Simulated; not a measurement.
# Tb4Se3N2, PBE: a self-consistent calculation at fixed positions

Program: an electronic-structure code (development build), plane waves with its own PAW datasets. The cell matches entry 1534608 of the Crystallography Open Database, at 0.981 times its volume per atom.

## Input

Lengths are in Å, energies in eV and positions fractional. Keys for the starting density, mixing and convergence are left out.

```yaml
crystal:
  lattice:
    - [6.62473112, 1.95876562, 0.0]
    - [6.62473112, -1.95876562, 0.0]
    - [6.65751797, 0.0, -7.82891247]
  atoms:
    - { symbol: Tb, position: [0.11416, 0.11416, 0.64083], spin: 6.0 }
    - { symbol: Tb, position: [0.88584, 0.88584, 0.35917], spin: -6.0 }
    - { symbol: Se, position: [0.0, 0.0, 0.0], spin: 0.0 }
    - { symbol: "N", position: [0.2887, 0.2887, 0.3602], spin: 0.0 }
    - { symbol: "N", position: [0.7113, 0.7113, 0.6398], spin: 0.0 }
    - { symbol: Se, position: [0.39381, 0.39381, 0.7722], spin: 0.0 }
    - { symbol: Se, position: [0.60619, 0.60619, 0.2278], spin: 0.0 }
    - { symbol: Tb, position: [0.29206, 0.29206, 0.14839], spin: 6.0 }
    - { symbol: Tb, position: [0.70794, 0.70794, 0.85161], spin: -6.0 }
kpoints:
  mp_grid: { grid: [5, 5, 3], shift: [0.5, 0.5, 0.0] }
magnetization:
  spin_polarized: true
scf:
  occupations: { method: methfessel_paxton, width: 0.2476 }
hamiltonian:
  pseudopotentials: { kind: paw }
  xc: pbe
basis:
  ecutwfc: 420
```

## Result

- Free energy: -56966.1175 eV per cell, -6329.5686 eV per atom (its zero depends on the PAW datasets)
- Energy extrapolated to zero smearing: -56966.1526 eV per cell
- Valence electrons: 134
- k-points at the start of the run: 24
- Spin: collinear
- Total spin moment of the cell: about 0.0 μB

Electrons near each atom are the smooth valence density's integral over a sphere (radii in Å: Tb 1.40, Se 1.40, N 1.02). The spheres may overlap, only waves up to 11 Å⁻¹ are summed, and the values aren't ionic charges. The spin moments are the program's own, from other spheres that don't overlap.

| Atom | Electrons | Spin moment, μB |
|---|---|---|
| Tb 1 | 16.86 | 5.80 |
| Tb 2 | 16.86 | -5.80 |
| Se 3 | 15.21 | 0.00 |
| N 4 | 4.91 | 0.00 |
| N 5 | 4.91 | 0.00 |
| Se 6 | 15.13 | 0.01 |
| Se 7 | 15.13 | -0.01 |
| Tb 8 | 16.87 | 5.69 |
| Tb 9 | 16.87 | -5.69 |

Long-wave Fourier components of the smooth valence density, as its integral over the cell times exp(-iG·r), in electrons:

| h k l | d, Å | Re | Im |
|---|---|---|---|
| 0 0 1 | 7.829 | 11.7 | 0.00 |
| 1 1 1 | 6.625 | 15.2 | 0.00 |
| 1 1 2 | 5.068 | -10.7 | 0.00 |
| 1 1 0 | 5.047 | -10.2 | 0.00 |
| 0 0 2 | 3.914 | -26.7 | 0.00 |
| 1 0 1 | 3.654 | -3.88 | 0.00 |
| 0 1 1 | 3.654 | -3.88 | 0.00 |
| 0 1 0 | 3.652 | 3.90 | 0.00 |
| 1 0 0 | 3.652 | 3.90 | 0.00 |
| 1 1 3 | 3.376 | 65.4 | 0.00 |
| 1 1 -1 | 3.364 | -7.58 | 0.00 |
| 2 2 2 | 3.312 | 8.19 | 0.00 |
| 2 2 3 | 3.055 | -5.81 | 0.00 |
| 1 0 2 | 3.051 | 0.30 | 0.00 |

This state isn't known to be the ground state. An open f shell has many self-consistent states, and a run often ends in a higher one.
